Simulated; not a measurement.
# Tb2As4Cu2, PBE: a self-consistent calculation at fixed positions

Program: an electronic-structure code (development build), plane waves with its own PAW datasets. The cell matches entry 8100825 of the Crystallography Open Database, at 0.992 times its volume per atom.

## Input

Lengths are in Å, energies in eV and positions fractional. Keys for the starting density, mixing and convergence are left out.

```yaml
crystal:
  lattice:
    - [3.89115562, 0.0, 0.0]
    - [0.0, 3.89115562, 0.0]
    - [0.0, 0.0, 9.87601431]
  atoms:
    - { symbol: Tb, position: [0.25, 0.25, 0.23803], spin: 6.0 }
    - { symbol: Tb, position: [0.75, 0.75, 0.76197], spin: -6.0 }
    - { symbol: As, position: [0.75, 0.25, 0.0], spin: 0.0 }
    - { symbol: As, position: [0.25, 0.75, 0.0], spin: 0.0 }
    - { symbol: As, position: [0.75, 0.75, 0.34006], spin: 0.0 }
    - { symbol: As, position: [0.25, 0.25, 0.65994], spin: 0.0 }
    - { symbol: Cu, position: [0.75, 0.25, 0.5], spin: 1.0 }
    - { symbol: Cu, position: [0.25, 0.75, 0.5], spin: -1.0 }
kpoints:
  mp_grid: { grid: [5, 5, 2], shift: [0.0, 0.0, 0.5] }
magnetization:
  spin_polarized: true
scf:
  occupations: { method: fermi_dirac, width: 0.0557 }
hamiltonian:
  pseudopotentials: { kind: paw }
  xc: pbe
basis:
  ecutwfc: 420
```

## Result

- Free energy: -52568.8256 eV per cell, -6571.1032 eV per atom (its zero depends on the PAW datasets)
- Energy extrapolated to zero smearing: -52568.7831 eV per cell
- Valence electrons: 136
- k-points at the start of the run: 25 (the crystal's symmetry wasn't imposed)
- Spin: collinear
- Total spin moment of the cell: about 0.0 μB

Electrons near each atom are the smooth valence density's integral over a sphere (radii in Å: Tb 1.40, As 1.40, Cu 1.40). The spheres may overlap, only waves up to 11 Å⁻¹ are summed, and the values aren't ionic charges. The spin moments are the program's own, from other spheres that don't overlap.

| Atom | Electrons | Spin moment, μB |
|---|---|---|
| Tb 1 | 16.77 | 5.88 |
| Tb 2 | 16.77 | -5.88 |
| As 3 | 14.04 | 0.00 |
| As 4 | 14.04 | 0.00 |
| As 5 | 14.33 | 0.00 |
| As 6 | 14.33 | 0.00 |
| Cu 7 | 18.69 | 0.00 |
| Cu 8 | 18.69 | 0.00 |

Long-wave Fourier components of the smooth valence density, as its integral over the cell times exp(-iG·r), in electrons:

| h k l | d, Å | Re | Im |
|---|---|---|---|
| 0 0 1 | 9.876 | -20.9 | 0.00 |
| 0 0 2 | 4.938 | 18.4 | 0.00 |
| 0 1 1 | 3.620 | -7.10 | 0.00 |
| 0 1 -1 | 3.620 | 7.10 | 0.00 |
| 1 0 1 | 3.620 | -7.10 | 0.00 |
| 1 0 -1 | 3.620 | 7.10 | 0.00 |
| 0 0 3 | 3.292 | 6.54 | 0.00 |
| 0 1 2 | 3.056 | -22.0 | 0.00 |
| 0 1 -2 | 3.056 | 22.0 | 0.00 |
| 1 0 2 | 3.056 | -22.0 | 0.00 |
| 1 0 -2 | 3.056 | 22.0 | 0.00 |
| 1 1 0 | 2.752 | 6.55 | 0.00 |
| 1 -1 0 | 2.752 | -6.55 | 0.00 |
| 1 1 1 | 2.651 | -0.64 | 0.00 |

This state isn't known to be the ground state. An open f shell has many self-consistent states, and a run often ends in a higher one.
